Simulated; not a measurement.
# TiSe2, PBE: a self-consistent calculation at fixed positions

Program: an electronic-structure code (development build), plane waves with its own PAW datasets. The cell is a known structure type with other elements put in, at an estimated volume. It was generated, and needn't be a real material.

## Input

Lengths are in Å, energies in eV and positions fractional. Keys for the starting density, mixing and convergence are left out.

```yaml
crystal:
  lattice:
    - [3.520696, 0.0, 0.0]
    - [-1.760348, 3.049016, 0.0]
    - [0.0, 0.0, 6.10254]
  atoms:
    - { symbol: Ti, position: [0.0, 0.0, 0.0] }
    - { symbol: Se, position: [0.3333, 0.6667, 0.25] }
    - { symbol: Se, position: [0.6667, 0.3333, 0.75] }
kpoints:
  mp_grid: { grid: [6, 6, 3], shift: [0.0, 0.0, 0.5] }
magnetization:
  spin_polarized: false
scf:
  occupations: { method: fermi_dirac }
  lower_state_search: "off"
hamiltonian:
  pseudopotentials: { kind: paw }
  xc: pbe
basis:
  ecutwfc: 420
```

## Result

- Free energy: -13441.1815 eV per cell, -4480.3938 eV per atom (its zero depends on the PAW datasets)
- Energy extrapolated to zero smearing: -13441.1679 eV per cell
- Valence electrons: 44
- k-points at the start of the run: 34
- Spin: not polarised

Electrons near each atom are the smooth valence density's integral over a sphere (radii in Å: Ti 1.40, Se 1.40). The spheres may overlap, only waves up to 11 Å⁻¹ are summed, and the values aren't ionic charges.

| Atom | Electrons |
|---|---|
| Ti 1 | 11.04 |
| Se 2 | 15.11 |
| Se 3 | 15.11 |

Long-wave Fourier components of the smooth valence density, as its integral over the cell times exp(-iG·r), in electrons:

| h k l | d, Å | Re | Im |
|---|---|---|---|
| 0 0 1 | 6.103 | 10.3 | 0.00 |
| 0 0 2 | 3.051 | -14.7 | 0.00 |
| 0 1 0 | 3.049 | -3.67 | 0.00 |
| 1 0 0 | 3.049 | -3.67 | 0.00 |
| 1 -1 0 | 3.049 | -3.68 | 0.00 |
| 0 1 1 | 2.728 | 24.3 | 0.00 |
| 0 1 -1 | 2.728 | -11.0 | 0.00 |
| 1 0 1 | 2.728 | -11.0 | 0.00 |
| 1 0 -1 | 2.728 | 24.3 | 0.00 |
| 1 -1 1 | 2.728 | 24.3 | 0.00 |
| 1 -1 -1 | 2.728 | -11.0 | 0.00 |
| 0 1 2 | 2.157 | 13.7 | 0.00 |
| 0 1 -2 | 2.157 | 13.6 | 0.00 |
| 1 0 2 | 2.157 | 13.6 | 0.00 |

This state isn't known to be the ground state.
